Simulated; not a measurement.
# CoNb2O6, PBE: a self-consistent calculation at fixed positions

Program: an electronic-structure code (development build), plane waves with its own PAW datasets. The cell is a known structure type with other elements put in, at an estimated volume. It was generated, and needn't be a real material.

## Input

Lengths are in Å, energies in eV and positions fractional. Keys for the starting density, mixing and convergence are left out.

```yaml
crystal:
  lattice:
    - [0.0, 3.648144, 0.0]
    - [4.812887, -1.824072, 0.0]
    - [2.53105, 0.0, -6.409033]
  atoms:
    - { symbol: Co, position: [0.0, 0.0, 0.0] }
    - { symbol: Nb, position: [0.8148, 0.6126, 0.6554] }
    - { symbol: Nb, position: [0.2022, 0.3874, 0.3446] }
    - { symbol: O, position: [0.673, 0.308, 0.89] }
    - { symbol: O, position: [0.365, 0.692, 0.11] }
    - { symbol: O, position: [0.978, 0.93, 0.723] }
    - { symbol: O, position: [0.048, 0.07, 0.277] }
    - { symbol: O, position: [0.708, 0.384, 0.436] }
    - { symbol: O, position: [0.324, 0.616, 0.564] }
kpoints:
  mp_grid: { grid: [5, 4, 3], shift: [0.0, 0.0, 0.0] }
magnetization:
  spin_polarized: false
scf:
  occupations: { method: fermi_dirac, width: 0.1484 }
  lower_state_search: "off"
hamiltonian:
  pseudopotentials: { kind: paw }
  xc: pbe
basis:
  ecutwfc: 420
```

## Result

- Free energy: -17638.2327 eV per cell, -1959.8036 eV per atom (its zero depends on the PAW datasets)
- Energy extrapolated to zero smearing: -17638.0268 eV per cell
- Valence electrons: 79
- k-points at the start of the run: 31
- Spin: not polarised

Electrons near each atom are the smooth valence density's integral over a sphere (radii in Å: Co 1.39, Nb 1.40, O 0.95). The spheres may overlap, only waves up to 11 Å⁻¹ are summed, and the values aren't ionic charges.

| Atom | Electrons |
|---|---|
| Co 1 | 16.15 |
| Nb 2 | 12.89 |
| Nb 3 | 12.89 |
| O 4 | 5.76 |
| O 5 | 5.76 |
| O 6 | 5.79 |
| O 7 | 5.79 |
| O 8 | 5.89 |
| O 9 | 5.89 |

Long-wave Fourier components of the smooth valence density, as its integral over the cell times exp(-iG·r), in electrons:

| h k l | d, Å | Re | Im |
|---|---|---|---|
| 0 0 1 | 6.409 | -0.10 | 0.00 |
| 0 1 1 | 4.534 | 14.2 | 0.00 |
| 0 1 0 | 4.476 | -1.54 | 0.00 |
| 1 0 0 | 3.378 | 18.8 | -0.04 |
| 1 -1 0 | 3.378 | 18.8 | -0.04 |
| 0 1 2 | 3.226 | 26.5 | 0.00 |
| 0 0 2 | 3.204 | 6.88 | 0.00 |
| 1 0 1 | 3.176 | -6.84 | 1.44 |
| 1 -1 -1 | 3.176 | -6.84 | 1.44 |
| 0 1 -1 | 3.165 | 29.6 | 0.00 |
| 1 0 -1 | 2.831 | 20.4 | -0.50 |
| 1 -1 1 | 2.831 | 20.4 | -0.50 |
| 1 0 2 | 2.505 | -1.60 | 1.72 |
| 1 -1 -2 | 2.505 | -1.60 | 1.72 |

This state isn't known to be the ground state.
